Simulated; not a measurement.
# Sr6Ga2N6, r2SCAN: a self-consistent calculation at fixed positions

Program: an electronic-structure code (development build), plane waves with its own PAW datasets. The cell is strained, with displaced atoms. It was generated, and needn't be a real material.

## Input

Lengths are in Å, energies in eV and positions fractional. Keys for the starting density, mixing and convergence are left out.

```yaml
crystal:
  lattice:
    - [7.147164, -0.06877, -0.083679]
    - [-3.633138, 6.754534, 0.263384]
    - [-0.059692, 0.182486, 5.147765]
  atoms:
    - { symbol: Sr, position: [0.360536, 0.25528, 0.256653] }
    - { symbol: Sr, position: [0.066749, 0.348657, 0.741254] }
    - { symbol: Sr, position: [0.712501, 0.080359, 0.241618] }
    - { symbol: Sr, position: [0.623664, 0.700574, 0.794392] }
    - { symbol: Sr, position: [0.918755, 0.641241, 0.25474] }
    - { symbol: Sr, position: [0.261663, 0.909589, 0.762214] }
    - { symbol: Ga, position: [0.317281, 0.65787, 0.27632] }
    - { symbol: Ga, position: [0.673535, 0.34529, 0.732224] }
    - { symbol: "N", position: [0.09515, 0.416813, 0.271624] }
    - { symbol: "N", position: [0.701723, 0.092056, 0.719407] }
    - { symbol: "N", position: [0.568482, 0.701973, 0.247971] }
    - { symbol: "N", position: [0.915852, 0.600723, 0.746327] }
    - { symbol: "N", position: [0.29755, 0.911662, 0.272595] }
    - { symbol: "N", position: [0.356233, 0.308547, 0.773608] }
kpoints:
  mp_grid: { grid: [3, 3, 4], shift: [0.5, 0.0, 0.5] }
magnetization:
  spin_polarized: false
scf:
  occupations: { method: fermi_dirac }
  lower_state_search: "off"
hamiltonian:
  pseudopotentials: { kind: paw }
  xc: r2scan
basis:
  ecutwfc: 500
```

## Result

- Free energy: -31227.9967 eV per cell, -2230.5712 eV per atom (its zero depends on the PAW datasets)
- Energy extrapolated to zero smearing: -31227.9955 eV per cell
- Valence electrons: 116
- k-points at the start of the run: 18
- Spin: not polarised

Electrons near each atom are the smooth valence density's integral over a sphere (radii in Å: Sr 1.40, Ga 1.40, N 1.02). The spheres may overlap, only waves up to 11 Å⁻¹ are summed, and the values aren't ionic charges.

| Atom | Electrons |
|---|---|
| Sr 1 | 8.19 |
| Sr 2 | 8.38 |
| Sr 3 | 8.19 |
| Sr 4 | 8.19 |
| Sr 5 | 8.24 |
| Sr 6 | 8.17 |
| Ga 7 | 13.67 |
| Ga 8 | 12.57 |
| N 9 | 4.92 |
| N 10 | 4.76 |
| N 11 | 5.02 |
| N 12 | 4.85 |
| N 13 | 4.83 |
| N 14 | 4.76 |

Long-wave Fourier components of the smooth valence density, as the integral over the cell of the density times exp(-iG·r), in electrons:

| h k l | d, Å | Re | Im |
|---|---|---|---|
| 0 1 0 | 6.707 | -14.9 | 0.29 |
| 1 -1 0 | 6.352 | -15.2 | -0.18 |
| 1 0 0 | 6.261 | -11.3 | -2.50 |
| 0 0 1 | 5.138 | -2.64 | -0.30 |
| 0 1 1 | 4.220 | 18.2 | -0.40 |
| 1 -1 -1 | 4.101 | -10.8 | -3.13 |
| 1 0 1 | 3.996 | -18.2 | 3.26 |
| 0 1 -1 | 3.951 | -15.6 | 3.26 |
| 1 0 -1 | 3.949 | 16.1 | -0.47 |
| 1 -1 1 | 3.897 | 19.4 | 2.14 |
| 1 -2 0 | 3.820 | -2.71 | -0.02 |
| 1 1 0 | 3.761 | -2.64 | -1.23 |
| 2 -1 0 | 3.572 | -5.32 | -3.00 |
| 0 2 0 | 3.354 | -14.3 | -2.38 |

This state isn't known to be the ground state.
